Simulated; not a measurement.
# Si2Rh2Lu, r2SCAN: a self-consistent calculation at fixed positions

Program: an electronic-structure code (development build), plane waves with its own PAW datasets. The cell is a known structure type with other elements put in, at an estimated volume. It was generated, and needn't be a real material.

## Input

Lengths are in Å, energies in eV and positions fractional. Keys for the starting density, mixing and convergence are left out.

```yaml
crystal:
  lattice:
    - [0.0, 3.942643, 0.0]
    - [3.942643, 0.0, 0.0]
    - [1.971322, 1.971322, -4.793265]
  atoms:
    - { symbol: Si, position: [0.375, 0.375, 0.25] }
    - { symbol: Si, position: [0.625, 0.625, 0.75] }
    - { symbol: Rh, position: [0.75, 0.25, 0.5] }
    - { symbol: Rh, position: [0.25, 0.75, 0.5] }
    - { symbol: Lu, position: [0.0, 0.0, 0.0] }
kpoints:
  mp_grid: { grid: [5, 5, 4], shift: [0.0, 0.0, 0.0] }
magnetization:
  spin_polarized: false
scf:
  occupations: { method: tetrahedron }
  lower_state_search: "off"
hamiltonian:
  pseudopotentials: { kind: paw }
  xc: r2scan
basis:
  ecutwfc: 500
```

## Result

- Free energy: -28857.8924 eV per cell, -5771.5785 eV per atom (its zero depends on the PAW datasets)
- Valence electrons: 67
- k-points at the start of the run: 33
- Spin: not polarised

Electrons near each atom are the smooth valence density's integral over a sphere (radii in Å: Si 1.40, Rh 1.40, Lu 1.40). The spheres may overlap, only waves up to 11 Å⁻¹ are summed, and the values aren't ionic charges.

| Atom | Electrons |
|---|---|
| Si 1 | 4.27 |
| Si 2 | 4.27 |
| Rh 3 | 16.89 |
| Rh 4 | 16.89 |
| Lu 5 | 22.90 |

Long-wave Fourier components of the smooth valence density, as its integral over the cell times exp(-iG·r), in electrons:

| h k l | d, Å | Re | Im |
|---|---|---|---|
| 0 0 1 | 4.793 | -7.02 | 0.00 |
| 0 1 1 | 3.646 | 16.6 | 0.00 |
| 1 0 1 | 3.646 | 16.6 | 0.00 |
| 0 1 0 | 3.646 | 16.6 | 0.00 |
| 1 0 0 | 3.646 | 16.6 | 0.00 |
| 1 -1 0 | 2.788 | -2.04 | 0.00 |
| 1 1 1 | 2.788 | -2.03 | 0.00 |
| 0 1 2 | 2.482 | 15.9 | 0.00 |
| 0 1 -1 | 2.482 | 15.9 | 0.00 |
| 1 0 2 | 2.482 | 15.9 | 0.00 |
| 1 0 -1 | 2.482 | 15.9 | 0.00 |
| 1 -1 1 | 2.410 | 31.9 | 0.00 |
| 1 -1 -1 | 2.410 | 31.9 | 0.00 |
| 1 1 0 | 2.410 | 31.9 | 0.00 |

This state isn't known to be the ground state.
